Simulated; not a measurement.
# Cl10Sb2, PBE with spin-orbit coupling: a self-consistent calculation at fixed positions

Program: an electronic-structure code (development build), plane waves with its own PAW datasets. The cell is strained, with displaced atoms. It was generated, and needn't be a real material.

## Input

Lengths are in Å, energies in eV and positions fractional. Keys for the starting density, mixing and convergence are left out.

```yaml
crystal:
  lattice:
    - [3.69623, 6.533958, -0.023685]
    - [-3.786828, 6.586264, 0.012228]
    - [-0.038407, -0.007074, 8.199813]
  atoms:
    - { symbol: Cl, position: [0.320883, 0.351294, 0.555337] }
    - { symbol: Cl, position: [0.695307, 0.618351, 0.00513] }
    - { symbol: Cl, position: [0.32928, 0.335569, 0.966213] }
    - { symbol: Cl, position: [0.712979, 0.669894, 0.457941] }
    - { symbol: Sb, position: [0.356684, 0.326028, 0.239027] }
    - { symbol: Sb, position: [0.6136, 0.698597, 0.729075] }
    - { symbol: Cl, position: [0.13857, 0.168011, 0.246006] }
    - { symbol: Cl, position: [0.845729, 0.311807, 0.751727] }
    - { symbol: Cl, position: [0.633468, 0.148364, 0.219216] }
    - { symbol: Cl, position: [0.872918, 0.817141, 0.759369] }
    - { symbol: Cl, position: [0.189539, 0.693954, 0.2663] }
    - { symbol: Cl, position: [0.300068, 0.85227, 0.75437] }
kpoints:
  mp_grid: { grid: [3, 3, 3], shift: [0.0, 0.0, 0.5] }
magnetization:
  noncollinear: true
  spin_orbit: true
scf:
  occupations: { method: fermi_dirac }
hamiltonian:
  pseudopotentials: { kind: paw_fr }
  xc: pbe
basis:
  ecutwfc: 420
```

## Result

- Free energy: -23770.0832 eV per cell, -1980.8403 eV per atom (its zero depends on the PAW datasets)
- Energy extrapolated to zero smearing: -23770.0794 eV per cell
- Valence electrons: 100
- k-points at the start of the run: 14
- Spin: spinor wavefunctions, with every site's spin moment under 0.01 μB

Electrons near each atom are the smooth valence density's integral over a sphere (radii in Å: Cl 1.28, Sb 1.40). The spheres may overlap, only waves up to 11 Å⁻¹ are summed, and the values aren't ionic charges.

| Atom | Electrons |
|---|---|
| Cl 1 | 6.11 |
| Cl 2 | 6.23 |
| Cl 3 | 6.29 |
| Cl 4 | 6.19 |
| Sb 5 | 13.94 |
| Sb 6 | 13.40 |
| Cl 7 | 6.13 |
| Cl 8 | 6.13 |
| Cl 9 | 6.83 |
| Cl 10 | 6.12 |
| Cl 11 | 6.14 |
| Cl 12 | 6.39 |

Long-wave Fourier components of the smooth valence density, as the integral over the cell of the density times exp(-iG·r), in electrons:

| h k l | d, Å | Re | Im |
|---|---|---|---|
| 0 0 1 | 8.200 | 0.93 | 1.82 |
| 1 1 0 | 6.560 | -14.9 | 0.69 |
| 0 1 0 | 6.539 | -16.0 | 0.31 |
| 1 0 0 | 6.461 | -18.5 | -2.99 |
| 0 1 1 | 5.131 | -25.8 | -4.42 |
| 1 1 -1 | 5.127 | -23.9 | 0.33 |
| 1 1 1 | 5.118 | 26.8 | 2.23 |
| 1 0 -1 | 5.097 | 20.6 | -1.19 |
| 0 1 -1 | 5.094 | 25.7 | -4.75 |
| 1 0 1 | 5.053 | -22.5 | 0.58 |
| 0 0 2 | 4.100 | -31.4 | -3.44 |
| 1 2 0 | 3.799 | 28.7 | 0.98 |
| 2 1 0 | 3.753 | 27.8 | -5.70 |
| 1 -1 0 | 3.741 | 26.7 | -0.69 |

This state isn't known to be the ground state.
